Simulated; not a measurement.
# Cs2Ni2Cl6, LDA: a self-consistent calculation at fixed positions

Program: an electronic-structure code (development build), plane waves with its own PAW datasets. The cell is a slab in vacuum. It was generated, and needn't be a real material.

## Input

Lengths are in Å, energies in eV and positions fractional. Keys for the starting density, mixing and convergence are left out.

```yaml
crystal:
  lattice:
    - [7.110172, 0.0, 0.0]
    - [3.64311, 5.95103, 0.0]
    - [0.0, 0.0, 21.23740788]
  atoms:
    - { symbol: Cs, position: [0.35014, 0.330506, 0.41277832] }
    - { symbol: Cs, position: [0.6861, 0.689931, 0.51896303] }
    - { symbol: Ni, position: [0.035021, 0.01573, 0.46491553] }
    - { symbol: Ni, position: [0.022302, 0.009503, 0.59976283] }
    - { symbol: Cl, position: [0.161434, 0.180523, 0.54129529] }
    - { symbol: Cl, position: [0.822206, 0.29604, 0.40868185] }
    - { symbol: Cl, position: [0.698746, 0.179756, 0.53216595] }
    - { symbol: Cl, position: [0.819246, 0.882859, 0.40023717] }
    - { symbol: Cl, position: [0.115076, 0.700024, 0.54197613] }
    - { symbol: Cl, position: [0.318857, 0.846936, 0.40197137] }
kpoints:
  mp_grid: { grid: [3, 3, 1], shift: [0.0, 0.5, 0.0] }
magnetization:
  spin_polarized: false
scf:
  occupations: { method: fermi_dirac, width: 0.0739 }
  lower_state_search: "off"
hamiltonian:
  pseudopotentials: { kind: paw }
  xc: lda
efield:
  axis: 3
  dipole_correction: true
basis:
  ecutwfc: 420
```

## Result

- Free energy: -28828.2652 eV per cell, -2882.8265 eV per atom (its zero depends on the PAW datasets)
- Energy extrapolated to zero smearing: -28828.1512 eV per cell
- Valence electrons: 96
- k-points at the start of the run: 5
- Spin: not polarised

Electrons near each atom are the smooth valence density's integral over a sphere (radii in Å: Cs 1.40, Ni 1.38, Cl 1.28). The spheres may overlap, only waves up to 11 Å⁻¹ are summed, and the values aren't ionic charges.

| Atom | Electrons |
|---|---|
| Cs 1 | 6.69 |
| Cs 2 | 6.70 |
| Ni 3 | 17.69 |
| Ni 4 | 17.31 |
| Cl 5 | 6.19 |
| Cl 6 | 6.23 |
| Cl 7 | 6.16 |
| Cl 8 | 6.12 |
| Cl 9 | 6.18 |
| Cl 10 | 6.18 |

Long-wave Fourier components of the smooth valence density, as its integral over the cell times exp(-iG·r), in electrons:

| h k l | d, Å | Re | Im |
|---|---|---|---|
| 0 0 1 | 21.237 | -85.3 | -3.88 |
| 0 0 2 | 10.619 | 57.5 | 5.61 |
| 0 0 3 | 7.079 | -23.8 | -4.61 |
| 1 1 0 | 6.144 | 33.5 | -5.98 |
| 1 0 0 | 6.064 | 34.4 | -3.08 |
| 0 1 0 | 5.951 | 36.6 | -4.09 |
| 1 1 1 | 5.902 | -27.8 | 10.1 |
| 1 1 -1 | 5.902 | -30.9 | 1.18 |
| 1 0 1 | 5.831 | -29.3 | 10.3 |
| 1 0 -1 | 5.831 | -31.9 | -5.19 |
| 0 1 1 | 5.730 | -32.4 | 8.06 |
| 0 1 -1 | 5.730 | -31.8 | -0.63 |
| 1 1 2 | 5.318 | 16.6 | -10.8 |
| 1 1 -2 | 5.318 | 20.6 | 1.33 |

This state isn't known to be the ground state.
